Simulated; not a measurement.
# S4GaSnCd, PBE: a self-consistent calculation at fixed positions

Program: an electronic-structure code (development build), plane waves with its own PAW datasets. The cell is a known structure type with other elements put in, then strained and with its atoms displaced. It was generated, and needn't be a real material.

## Input

Lengths are in Å, energies in eV and positions fractional. Keys for the starting density, mixing and convergence are left out.

```yaml
crystal:
  lattice:
    - [3.866305, 0.004637, 0.035417]
    - [-1.929137, 3.309025, -0.018921]
    - [0.115117, -0.004552, 12.671769]
  atoms:
    - { symbol: S, position: [0.015158, 0.94695, 0.349418] }
    - { symbol: S, position: [0.388454, 0.707258, 0.105097] }
    - { symbol: Ga, position: [0.338267, 0.658869, 0.280563] }
    - { symbol: Sn, position: [0.284061, 0.698434, 0.811607] }
    - { symbol: Cd, position: [0.061495, 0.113427, 0.562332] }
    - { symbol: S, position: [0.683566, 0.335869, 0.943719] }
    - { symbol: S, position: [0.402246, 0.685167, 0.606825] }
kpoints:
  mp_grid: { grid: [5, 5, 2], shift: [0.5, 0.5, 0.5] }
magnetization:
  spin_polarized: false
scf:
  occupations: { method: fermi_dirac }
  lower_state_search: "off"
hamiltonian:
  pseudopotentials: { kind: paw }
  xc: pbe
basis:
  ecutwfc: 420
```

## Result

- Free energy: -21668.8610 eV per cell, -3095.5516 eV per atom (its zero depends on the PAW datasets)
- Energy extrapolated to zero smearing: -21668.7978 eV per cell
- Valence electrons: 71
- k-points at the start of the run: 25
- Spin: not polarised

Electrons near each atom are the smooth valence density's integral over a sphere (radii in Å: S 1.32, Ga 1.40, Sn 1.40, Cd 1.40). The spheres may overlap, only waves up to 11 Å⁻¹ are summed, and the values aren't ionic charges.

| Atom | Electrons |
|---|---|
| S 1 | 5.41 |
| S 2 | 5.10 |
| Ga 3 | 12.21 |
| Sn 4 | 12.12 |
| Cd 5 | 19.33 |
| S 6 | 5.08 |
| S 7 | 5.98 |

Long-wave Fourier components of the smooth valence density, as its integral over the cell times exp(-iG·r), in electrons:

| h k l | d, Å | Re | Im |
|---|---|---|---|
| 0 0 1 | 12.670 | -13.1 | 4.83 |
| 0 0 2 | 6.335 | -2.04 | -1.79 |
| 0 0 3 | 4.223 | -4.26 | 21.7 |
| 1 0 0 | 3.342 | 3.37 | -23.4 |
| 1 -1 0 | 3.335 | 1.13 | 19.8 |
| 0 1 0 | 3.311 | 2.18 | 11.2 |
| 1 0 1 | 3.244 | -13.7 | 10.9 |
| 1 -1 1 | 3.238 | -15.8 | -6.14 |
| 1 0 -1 | 3.219 | -15.1 | 0.71 |
| 1 -1 -1 | 3.212 | -20.0 | -5.58 |
| 0 1 -1 | 3.204 | -17.8 | 3.73 |
| 0 1 1 | 3.203 | -7.13 | 10.6 |
| 0 0 4 | 3.167 | -0.25 | -30.3 |
| 1 0 2 | 2.975 | 12.3 | 4.30 |

This state isn't known to be the ground state.
